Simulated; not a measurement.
# Dy2Cs2Se6Zn2, PBE: a self-consistent calculation at fixed positions

Program: an electronic-structure code (development build), plane waves with its own PAW datasets. The cell is strained, with displaced atoms. It was generated, and needn't be a real material.

## Input

Lengths are in Å, energies in eV and positions fractional. Keys for the starting density, mixing and convergence are left out.

```yaml
crystal:
  lattice:
    - [4.115332, 0.014409, 0.014024]
    - [2.030149, -7.957341, -0.018205]
    - [-0.037061, -0.034897, -10.971805]
  atoms:
    - { symbol: Dy, position: [0.991256, 0.99312, 0.997691] }
    - { symbol: Dy, position: [0.986026, 0.00291, 0.501674] }
    - { symbol: Cs, position: [0.761034, 0.516172, 0.743588] }
    - { symbol: Cs, position: [0.235063, 0.493647, 0.25853] }
    - { symbol: Se, position: [0.376925, 0.229932, 0.931444] }
    - { symbol: Se, position: [0.620896, 0.751057, 0.448836] }
    - { symbol: Se, position: [0.626049, 0.770287, 0.055009] }
    - { symbol: Se, position: [0.398494, 0.218812, 0.562757] }
    - { symbol: Se, position: [0.040674, 0.873267, 0.749963] }
    - { symbol: Se, position: [0.956, 0.10389, 0.258623] }
    - { symbol: Zn, position: [0.451846, 0.0916, 0.751234] }
    - { symbol: Zn, position: [0.513833, 0.914389, 0.257947] }
kpoints:
  mp_grid: { grid: [5, 3, 2], shift: [0.5, 0.5, 0.0] }
magnetization:
  spin_polarized: false
scf:
  occupations: { method: fermi_dirac }
  lower_state_search: "off"
hamiltonian:
  pseudopotentials: { kind: paw }
  xc: pbe
basis:
  ecutwfc: 420
```

## Result

- Free energy: -72013.2895 eV per cell, -6001.1075 eV per atom (its zero depends on the PAW datasets)
- Energy extrapolated to zero smearing: -72012.5040 eV per cell
- Valence electrons: 178
- k-points at the start of the run: 16
- Spin: not polarised

Electrons near each atom are the smooth valence density's integral over a sphere (radii in Å: Dy 1.40, Cs 1.40, Se 1.40, Zn 1.40). The spheres may overlap, only waves up to 11 Å⁻¹ are summed, and the values aren't ionic charges.

| Atom | Electrons |
|---|---|
| Dy 1 | 17.85 |
| Dy 2 | 17.89 |
| Cs 3 | 6.70 |
| Cs 4 | 6.68 |
| Se 5 | 15.13 |
| Se 6 | 15.04 |
| Se 7 | 15.08 |
| Se 8 | 15.17 |
| Se 9 | 15.04 |
| Se 10 | 15.11 |
| Zn 11 | 11.46 |
| Zn 12 | 11.29 |

Long-wave Fourier components of the smooth valence density, as its integral over the cell times exp(-iG·r), in electrons:

| h k l | d, Å | Re | Im |
|---|---|---|---|
| 0 0 1 | 10.972 | -2.45 | 2.83 |
| 0 1 0 | 7.964 | 70.3 | 2.51 |
| 0 1 1 | 6.465 | 12.7 | 1.14 |
| 0 1 -1 | 6.426 | -12.1 | 0.94 |
| 0 0 2 | 5.486 | 13.7 | 3.22 |
| 0 1 2 | 4.531 | 11.3 | 2.48 |
| 0 1 -2 | 4.505 | 7.80 | 1.45 |
| 1 0 0 | 3.991 | -1.12 | 1.74 |
| 0 2 0 | 3.982 | 1.17 | -4.35 |
| 1 1 0 | 3.978 | -5.14 | 2.40 |
| 1 0 -1 | 3.760 | -12.4 | -0.48 |
| 0 2 1 | 3.751 | -2.90 | 1.05 |
| 1 1 -1 | 3.745 | 19.1 | 4.33 |
| 1 0 1 | 3.741 | 14.8 | -2.54 |

This state isn't known to be the ground state.
